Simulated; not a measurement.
# S8Au2As2, r2SCAN: a self-consistent calculation at fixed positions

Program: an electronic-structure code (development build), plane waves with its own PAW datasets. The cell is a known structure type with other elements put in, then strained and with its atoms displaced. It was generated, and needn't be a real material.

## Input

Lengths are in Å, energies in eV and positions fractional. Keys for the starting density, mixing and convergence are left out.

```yaml
crystal:
  lattice:
    - [6.018393, 0.004204, 0.017797]
    - [1.326476, 6.997251, -0.015693]
    - [0.371378, 1.631399, 8.026367]
  atoms:
    - { symbol: S, position: [0.415345, 0.252403, 0.367044] }
    - { symbol: S, position: [0.58223, 0.738633, 0.637757] }
    - { symbol: S, position: [0.048751, 0.029931, 0.7021] }
    - { symbol: S, position: [0.95683, 0.969856, 0.297681] }
    - { symbol: S, position: [0.169827, 0.530729, 0.669524] }
    - { symbol: S, position: [0.841863, 0.475758, 0.330789] }
    - { symbol: Au, position: [0.004595, 0.002997, 0.995864] }
    - { symbol: Au, position: [0.499437, 0.498065, 0.502278] }
    - { symbol: S, position: [0.712954, 0.293029, 0.987538] }
    - { symbol: S, position: [0.282004, 0.716352, 0.013693] }
    - { symbol: As, position: [0.73407, 0.247009, 0.250794] }
    - { symbol: As, position: [0.273996, 0.744614, 0.755465] }
kpoints:
  mp_grid: { grid: [3, 3, 3], shift: [0.0, 0.5, 0.0] }
magnetization:
  spin_polarized: false
scf:
  occupations: { method: fermi_dirac }
  lower_state_search: "off"
hamiltonian:
  pseudopotentials: { kind: paw }
  xc: r2scan
basis:
  ecutwfc: 500
```

## Result

- Free energy: -43302.2084 eV per cell, -3608.5174 eV per atom (its zero depends on the PAW datasets)
- Energy extrapolated to zero smearing: -43302.2078 eV per cell
- Valence electrons: 116
- k-points at the start of the run: 14
- Spin: not polarised

Electrons near each atom are the smooth valence density's integral over a sphere (radii in Å: S 1.32, Au 1.40, As 1.40). The spheres may overlap, only waves up to 11 Å⁻¹ are summed, and the values aren't ionic charges.

| Atom | Electrons |
|---|---|
| S 1 | 5.43 |
| S 2 | 5.52 |
| S 3 | 5.34 |
| S 4 | 5.36 |
| S 5 | 5.57 |
| S 6 | 5.42 |
| Au 7 | 17.94 |
| Au 8 | 17.99 |
| S 9 | 5.39 |
| S 10 | 5.46 |
| As 11 | 14.95 |
| As 12 | 15.14 |

Long-wave Fourier components of the smooth valence density, as its integral over the cell times exp(-iG·r), in electrons:

| h k l | d, Å | Re | Im |
|---|---|---|---|
| 0 0 1 | 8.030 | -4.28 | 0.77 |
| 0 1 0 | 6.860 | -3.05 | -0.28 |
| 1 0 0 | 5.912 | 0.45 | -0.87 |
| 0 1 1 | 5.810 | 0.26 | -0.19 |
| 1 1 0 | 4.943 | 65.1 | -0.70 |
| 1 0 1 | 4.786 | 58.7 | -1.49 |
| 0 1 -1 | 4.773 | 60.6 | 1.08 |
| 1 0 -1 | 4.736 | -0.19 | 0.14 |
| 1 1 1 | 4.525 | 15.5 | -0.08 |
| 1 -1 0 | 4.124 | 5.62 | 0.46 |
| 0 0 2 | 4.015 | 1.67 | 1.19 |
| 1 1 -1 | 3.952 | 4.31 | -2.05 |
| 1 -1 -1 | 3.845 | 2.22 | -1.05 |
| 0 1 2 | 3.806 | 4.38 | 0.58 |

This state isn't known to be the ground state.
